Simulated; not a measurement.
# Lu2P2F8, r2SCAN: a self-consistent calculation at fixed positions

Program: an electronic-structure code (development build), plane waves with its own PAW datasets. The cell is a known structure type with other elements put in, at an estimated volume. It was generated, and needn't be a real material.

## Input

Lengths are in Å, energies in eV and positions fractional. Keys for the starting density, mixing and convergence are left out.

```yaml
crystal:
  lattice:
    - [-3.537006, 3.537006, 3.105744]
    - [3.537006, -3.537006, 3.105744]
    - [3.537006, 3.537006, -3.105744]
  atoms:
    - { symbol: Lu, position: [0.875, 0.125, 0.75] }
    - { symbol: Lu, position: [0.125, 0.875, 0.25] }
    - { symbol: P, position: [0.625, 0.375, 0.25] }
    - { symbol: P, position: [0.375, 0.625, 0.75] }
    - { symbol: F, position: [0.6462, 0.2185, 0.4277] }
    - { symbol: F, position: [0.2185, 0.2908, 0.5723] }
    - { symbol: F, position: [0.2908, 0.2185, 0.0723] }
    - { symbol: F, position: [0.2185, 0.6462, 0.9277] }
    - { symbol: F, position: [0.3538, 0.7815, 0.5723] }
    - { symbol: F, position: [0.7815, 0.3538, 0.0723] }
    - { symbol: F, position: [0.7092, 0.7815, 0.9277] }
    - { symbol: F, position: [0.7815, 0.7092, 0.4277] }
kpoints:
  mp_grid: { grid: [4, 4, 4], shift: [0.0, 0.0, 0.0] }
magnetization:
  spin_polarized: false
scf:
  occupations: { method: fermi_dirac, width: 0.0269 }
  lower_state_search: "off"
hamiltonian:
  pseudopotentials: { kind: paw }
  xc: r2scan
basis:
  ecutwfc: 500
```

## Result

- Free energy: -37468.9161 eV per cell, -3122.4097 eV per atom (its zero depends on the PAW datasets)
- Energy extrapolated to zero smearing: -37468.9038 eV per cell
- Valence electrons: 116
- k-points at the start of the run: 13
- Spin: not polarised

Electrons near each atom are the smooth valence density's integral over a sphere (radii in Å: Lu 1.40, P 1.39, F 0.96). The spheres may overlap, only waves up to 11 Å⁻¹ are summed, and the values aren't ionic charges.

| Atom | Electrons |
|---|---|
| Lu 1 | 22.97 |
| Lu 2 | 22.97 |
| P 3 | 9.35 |
| P 4 | 9.35 |
| F 5 | 6.90 |
| F 6 | 6.90 |
| F 7 | 6.90 |
| F 8 | 6.90 |
| F 9 | 6.90 |
| F 10 | 6.90 |
| F 11 | 6.90 |
| F 12 | 6.90 |

Long-wave Fourier components of the smooth valence density, as its integral over the cell times exp(-iG·r), in electrons:

| h k l | d, Å | Re | Im |
|---|---|---|---|
| 0 1 0 | 4.668 | 19.2 | 0.00 |
| 0 1 -1 | 4.668 | -19.2 | 0.00 |
| 1 0 0 | 4.668 | 19.2 | 0.00 |
| 1 0 -1 | 4.668 | 19.2 | 0.00 |
| 1 -1 1 | 3.537 | -50.5 | 0.00 |
| 1 -1 -1 | 3.537 | 50.5 | 0.00 |
| 0 1 1 | 2.819 | 10.1 | 0.00 |
| 0 1 -2 | 2.819 | -10.1 | 0.00 |
| 1 0 1 | 2.819 | -10.1 | 0.00 |
| 1 0 -2 | 2.819 | -10.1 | 0.00 |
| 1 -2 0 | 2.819 | -10.1 | 0.00 |
| 1 -2 1 | 2.819 | -10.1 | 0.00 |
| 2 -1 0 | 2.819 | -10.1 | 0.00 |
| 2 -1 -1 | 2.819 | 10.1 | 0.00 |

This state isn't known to be the ground state.
